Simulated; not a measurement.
# DyCu, HSE06: a self-consistent calculation at fixed positions

Program: an electronic-structure code (development build), plane waves with its own PAW datasets. The cell is a known structure type with other elements put in, at an estimated volume. It was generated, and needn't be a real material.

## Input

Lengths are in Å, energies in eV and positions fractional. Keys for the starting density, mixing and convergence are left out.

```yaml
crystal:
  lattice:
    - [0.0, 2.767916, 2.767916]
    - [2.767916, 0.0, 2.767916]
    - [2.767916, 2.767916, 0.0]
  atoms:
    - { symbol: Dy, position: [0.0, 0.0, 0.0] }
    - { symbol: Cu, position: [0.5, 0.5, 0.5] }
kpoints:
  mp_grid: { grid: [3, 3, 3], shift: [0, 0, 0] }
magnetization:
  spin_polarized: false
scf:
  occupations: { method: fermi_dirac }
hamiltonian:
  pseudopotentials: { kind: paw }
  xc: hse06
basis:
  ecutwfc: 420
```

## Result

The hybrid ran on the mesh above. Its free energy and density were then corrected to a 6×6×6 mesh, by adding the change that a PBE run showed between the two meshes.

- Free energy: -17224.0101 eV per cell, -8612.0050 eV per atom (its zero depends on the PAW datasets)
- Valence electrons: 39
- Spin: not polarised

Electrons near each atom are the smooth valence density's integral over a sphere (radii in Å: Dy 1.40, Cu 1.40). The spheres may overlap, only waves up to 11 Å⁻¹ are summed, and the values aren't ionic charges.

| Atom | Electrons |
|---|---|
| Dy 1 | 17.98 |
| Cu 2 | 18.59 |

Long-wave Fourier components of the smooth valence density, as the integral over the cell of the density times exp(-iG·r), in electrons:

| h k l | d, Å | Re | Im |
|---|---|---|---|
| 0 1 0 | 3.196 | -1.75 | 0.00 |
| 1 0 0 | 3.196 | -1.77 | 0.00 |
| 0 0 1 | 3.196 | -1.74 | 0.00 |
| 1 1 1 | 3.196 | -1.74 | 0.00 |
| 0 1 1 | 2.768 | 26.1 | 0.00 |
| 1 0 1 | 2.768 | 26.1 | 0.00 |
| 1 1 0 | 2.768 | 26.1 | 0.00 |
| 0 1 -1 | 1.957 | 19.8 | 0.00 |
| 1 0 -1 | 1.957 | 19.7 | 0.00 |
| 1 1 2 | 1.957 | 19.7 | 0.00 |
| 1 2 1 | 1.957 | 19.8 | 0.00 |
| 1 -1 0 | 1.957 | 19.7 | 0.00 |
| 2 1 1 | 1.957 | 19.7 | 0.00 |
| 0 2 1 | 1.669 | -2.89 | 0.00 |

A later search on this cell and these settings reached a lower state, so the state above isn't the ground state. Spin polarisation was switched off, and a magnetic state may lie much lower.
